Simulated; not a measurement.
# O2Pa2Br6, PBE: a self-consistent calculation at fixed positions

Program: an electronic-structure code (development build), plane waves with its own PAW datasets. The cell is strained, with displaced atoms. It was generated, and needn't be a real material.

## Input

Lengths are in Å, energies in eV and positions fractional. Keys for the starting density, mixing and convergence are left out.

```yaml
crystal:
  lattice:
    - [-0.036435, 3.973833, -0.000795]
    - [8.734028, -2.066502, -0.009417]
    - [3.872587, -0.033516, -8.816836]
  atoms:
    - { symbol: O, position: [0.71867, 0.453116, 0.564642] }
    - { symbol: O, position: [0.250462, 0.536969, 0.437438] }
    - { symbol: Pa, position: [0.168402, 0.381756, 0.67973] }
    - { symbol: Pa, position: [0.770637, 0.594686, 0.318127] }
    - { symbol: Br, position: [0.320808, 0.691308, 0.734255] }
    - { symbol: Br, position: [0.67736, 0.333015, 0.261973] }
    - { symbol: Br, position: [0.637606, 0.240159, 0.93585] }
    - { symbol: Br, position: [0.380337, 0.755185, 0.068009] }
    - { symbol: Br, position: [0.032609, 0.07669, 0.641169] }
    - { symbol: Br, position: [0.900879, 0.8962, 0.356789] }
kpoints:
  mp_grid: { grid: [5, 3, 2], shift: [0.5, 0.5, 0.5] }
magnetization:
  spin_polarized: false
scf:
  occupations: { method: fermi_dirac }
  lower_state_search: "off"
hamiltonian:
  pseudopotentials: { kind: paw }
  xc: pbe
basis:
  ecutwfc: 420
```

## Result

- Free energy: -45144.3271 eV per cell, -4514.4327 eV per atom (its zero depends on the PAW datasets)
- Energy extrapolated to zero smearing: -45144.3217 eV per cell
- Valence electrons: 80
- k-points at the start of the run: 15
- Spin: not polarised

Electrons near each atom are the smooth valence density's integral over a sphere (radii in Å: O 0.95, Pa 1.40, Br 1.40). The spheres may overlap, only waves up to 11 Å⁻¹ are summed, and the values aren't ionic charges.

| Atom | Electrons |
|---|---|
| O 1 | 5.78 |
| O 2 | 5.78 |
| Pa 3 | 9.68 |
| Pa 4 | 9.78 |
| Br 5 | 5.98 |
| Br 6 | 6.14 |
| Br 7 | 6.05 |
| Br 8 | 6.05 |
| Br 9 | 6.01 |
| Br 10 | 6.03 |

Long-wave Fourier components of the smooth valence density, as its integral over the cell times exp(-iG·r), in electrons:

| h k l | d, Å | Re | Im |
|---|---|---|---|
| 0 0 1 | 8.812 | -17.7 | -0.16 |
| 0 1 0 | 7.975 | -22.4 | -0.17 |
| 0 1 1 | 7.641 | 23.9 | 2.35 |
| 0 1 -1 | 4.996 | 0.80 | -1.62 |
| 0 1 2 | 4.752 | -2.43 | -1.29 |
| 0 0 2 | 4.406 | -7.40 | -0.59 |
| 0 2 1 | 4.351 | -21.0 | -3.42 |
| 0 2 0 | 3.988 | 1.92 | 2.10 |
| 1 -1 0 | 3.871 | -0.39 | 1.45 |
| 1 0 0 | 3.840 | 1.22 | 2.57 |
| 0 2 2 | 3.821 | 8.49 | -0.17 |
| 1 -1 -1 | 3.679 | 1.73 | 1.33 |
| 1 0 1 | 3.653 | 4.12 | 1.74 |
| 1 -1 1 | 3.423 | -19.4 | -2.05 |

This state isn't known to be the ground state.
